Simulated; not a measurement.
# ReN2F6, r2SCAN: a self-consistent calculation at fixed positions

Program: an electronic-structure code (development build), plane waves with its own PAW datasets. The cell is strained, with displaced atoms. It was generated, and needn't be a real material.

## Input

Lengths are in Å, energies in eV and positions fractional. Keys for the starting density, mixing and convergence are left out.

```yaml
crystal:
  lattice:
    - [2.928842, 5.318978, -0.116164]
    - [-3.150855, 5.447157, -0.006556]
    - [-0.085281, -0.055127, 4.683571]
  atoms:
    - { symbol: Re, position: [0.959932, 0.008033, 0.000945] }
    - { symbol: "N", position: [0.676061, 0.68003, 0.691617] }
    - { symbol: "N", position: [0.326792, 0.32456, 0.319905] }
    - { symbol: F, position: [0.341418, 0.794909, 0.21995] }
    - { symbol: F, position: [0.829187, 0.335485, 0.232745] }
    - { symbol: F, position: [0.849218, 0.836349, 0.247273] }
    - { symbol: F, position: [0.171403, 0.142071, 0.751056] }
    - { symbol: F, position: [0.174582, 0.691049, 0.752055] }
    - { symbol: F, position: [0.694293, 0.149474, 0.784724] }
kpoints:
  mp_grid: { grid: [4, 4, 4], shift: [0.0, 0.0, 0.0] }
magnetization:
  spin_polarized: false
scf:
  occupations: { method: methfessel_paxton, width: 0.0156 }
  lower_state_search: "off"
hamiltonian:
  pseudopotentials: { kind: paw }
  xc: r2scan
basis:
  ecutwfc: 500
```

## Result

- Free energy: -16486.0355 eV per cell, -1831.7817 eV per atom (its zero depends on the PAW datasets)
- Energy extrapolated to zero smearing: -16486.0355 eV per cell
- Valence electrons: 67
- k-points at the start of the run: 36
- Spin: not polarised

Electrons near each atom are the smooth valence density's integral over a sphere (radii in Å: Re 1.40, N 1.02, F 0.96). The spheres may overlap, only waves up to 11 Å⁻¹ are summed, and the values aren't ionic charges.

| Atom | Electrons |
|---|---|
| Re 1 | 13.89 |
| N 2 | 3.92 |
| N 3 | 3.93 |
| F 4 | 6.57 |
| F 5 | 6.58 |
| F 6 | 6.64 |
| F 7 | 6.56 |
| F 8 | 6.58 |
| F 9 | 6.82 |

Long-wave Fourier components of the smooth valence density, as its integral over the cell times exp(-iG·r), in electrons:

| h k l | d, Å | Re | Im |
|---|---|---|---|
| 0 1 0 | 5.387 | 15.2 | 1.56 |
| 1 1 0 | 5.378 | 16.7 | 1.98 |
| 1 0 0 | 5.195 | 14.4 | 2.76 |
| 0 0 1 | 4.680 | 11.2 | -0.02 |
| 1 1 -1 | 3.574 | 14.8 | 1.31 |
| 0 1 1 | 3.570 | 14.5 | 2.61 |
| 1 0 -1 | 3.555 | 4.99 | 2.77 |
| 0 1 -1 | 3.498 | 7.56 | -3.85 |
| 1 1 1 | 3.489 | 9.63 | 1.40 |
| 1 0 1 | 3.405 | 13.6 | 3.63 |
| 1 2 0 | 3.146 | 3.21 | 4.78 |
| 1 -1 0 | 3.036 | 3.22 | 3.31 |
| 2 1 0 | 3.032 | 2.53 | 3.37 |
| 0 2 0 | 2.693 | -11.8 | -2.05 |

This state isn't known to be the ground state.
